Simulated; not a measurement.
# PrSi2Os2, PBE: a self-consistent calculation at fixed positions

Program: an electronic-structure code (development build), plane waves with its own PAW datasets. The cell matches entry 1533059 of the Crystallography Open Database, at 1.046 times its volume per atom.

## Input

Lengths are in Å, energies in eV and positions fractional. Keys for the starting density, mixing and convergence are left out.

```yaml
crystal:
  lattice:
    - [0.0, 4.23105, 0.0]
    - [4.23105, 0.0, 0.0]
    - [2.115525, 2.115525, -5.025628]
  atoms:
    - { symbol: Pr, position: [0.0, 0.0, 0.0] }
    - { symbol: Si, position: [0.3697, 0.3697, 0.2606] }
    - { symbol: Si, position: [0.6303, 0.6303, 0.7394] }
    - { symbol: Os, position: [0.75, 0.25, 0.5] }
    - { symbol: Os, position: [0.25, 0.75, 0.5] }
kpoints:
  mp_grid: { grid: [5, 5, 4], shift: [0.5, 0.5, 0.0] }
magnetization:
  spin_polarized: false
scf:
  occupations: { method: fermi_dirac }
  lower_state_search: "off"
hamiltonian:
  pseudopotentials: { kind: paw }
  xc: pbe
basis:
  ecutwfc: 420
```

## Result

- Free energy: -30978.2790 eV per cell, -6195.6558 eV per atom (its zero depends on the PAW datasets)
- Energy extrapolated to zero smearing: -30978.0790 eV per cell
- Valence electrons: 53
- k-points at the start of the run: 33
- Spin: not polarised

Electrons near each atom are the smooth valence density's integral over a sphere (radii in Å: Pr 1.40, Si 1.40, Os 1.40). The spheres may overlap, only waves up to 11 Å⁻¹ are summed, and the values aren't ionic charges.

| Atom | Electrons |
|---|---|
| Pr 1 | 10.38 |
| Si 2 | 3.91 |
| Si 3 | 3.91 |
| Os 4 | 15.00 |
| Os 5 | 15.00 |

Long-wave Fourier components of the smooth valence density, as its integral over the cell times exp(-iG·r), in electrons:

| h k l | d, Å | Re | Im |
|---|---|---|---|
| 0 0 1 | 5.026 | -17.0 | 0.00 |
| 0 1 0 | 3.900 | 5.03 | 0.00 |
| 0 1 1 | 3.900 | 5.03 | 0.00 |
| 1 0 0 | 3.900 | 5.03 | 0.00 |
| 1 0 1 | 3.900 | 5.03 | 0.00 |
| 1 1 1 | 2.992 | -10.5 | 0.00 |
| 1 -1 0 | 2.992 | -10.5 | 0.00 |
| 0 1 2 | 2.627 | 5.56 | 0.00 |
| 0 1 -1 | 2.627 | 5.56 | 0.00 |
| 1 0 2 | 2.627 | 5.56 | 0.00 |
| 1 0 -1 | 2.627 | 5.56 | 0.00 |
| 1 1 0 | 2.571 | 19.3 | 0.00 |
| 1 1 2 | 2.571 | 19.3 | 0.00 |
| 1 -1 1 | 2.571 | 19.3 | 0.00 |

This state isn't known to be the ground state.
